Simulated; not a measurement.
# Ga2Ba2Sb2, PBE0: a self-consistent calculation at fixed positions

Program: an electronic-structure code (development build), plane waves with its own PAW datasets. The cell is a known structure type with other elements put in, at an estimated volume. It was generated, and needn't be a real material.

## Input

Lengths are in Å, energies in eV and positions fractional. Keys for the starting density, mixing and convergence are left out.

```yaml
crystal:
  lattice:
    - [4.670997, 0.0, 0.0]
    - [-2.335499, 4.045206, 0.0]
    - [0.0, 0.0, 9.15106]
  atoms:
    - { symbol: Ga, position: [0.0, 0.0, 0.0] }
    - { symbol: Ga, position: [0.0, 0.0, 0.5] }
    - { symbol: Ba, position: [0.3333, 0.6667, 0.25] }
    - { symbol: Ba, position: [0.6666, 0.3333, 0.75] }
    - { symbol: Sb, position: [0.3333, 0.6667, 0.75] }
    - { symbol: Sb, position: [0.6666, 0.3333, 0.25] }
kpoints:
  mp_grid: { grid: [3, 3, 1], shift: [0, 0, 0] }
magnetization:
  spin_polarized: false
scf:
  occupations: { method: fermi_dirac }
hamiltonian:
  pseudopotentials: { kind: paw }
  xc: pbe0
basis:
  ecutwfc: 420
```

## Result

The hybrid ran on the mesh above. Its free energy and density were then corrected to a 5×5×2 mesh, by adding the change that a PBE run showed between the two meshes.

- Free energy: -32444.1915 eV per cell, -5407.3653 eV per atom (its zero depends on the PAW datasets)
- Valence electrons: 76
- k-points at the start of the run: 4
- Spin: not polarised

Electrons near each atom are the smooth valence density's integral over a sphere (radii in Å: Ga 1.40, Ba 1.40, Sb 1.40). The spheres may overlap, only waves up to 11 Å⁻¹ are summed, and the values aren't ionic charges.

| Atom | Electrons |
|---|---|
| Ga 1 | 11.61 |
| Ga 2 | 11.61 |
| Ba 3 | 7.73 |
| Ba 4 | 7.73 |
| Sb 5 | 13.44 |
| Sb 6 | 13.44 |

Long-wave Fourier components of the smooth valence density, as its integral over the cell times exp(-iG·r), in electrons:

| h k l | d, Å | Re | Im |
|---|---|---|---|
| 0 0 2 | 4.575 | -14.1 | 0.00 |
| 0 1 0 | 4.045 | 4.54 | 0.00 |
| 1 0 0 | 4.045 | 4.51 | -0.01 |
| 1 -1 0 | 4.045 | 4.51 | -0.01 |
| 0 1 1 | 3.700 | -9.88 | 0.00 |
| 0 1 -1 | 3.700 | 9.88 | 0.00 |
| 1 0 1 | 3.700 | 9.90 | 0.00 |
| 1 0 -1 | 3.700 | -9.90 | 0.00 |
| 1 -1 1 | 3.700 | -9.90 | 0.00 |
| 1 -1 -1 | 3.700 | 9.90 | 0.00 |
| 0 1 2 | 3.031 | 30.5 | 0.00 |
| 0 1 -2 | 3.031 | 30.5 | 0.00 |
| 1 0 2 | 3.031 | 30.5 | 0.00 |
| 1 0 -2 | 3.031 | 30.5 | 0.00 |

This state isn't known to be the ground state.
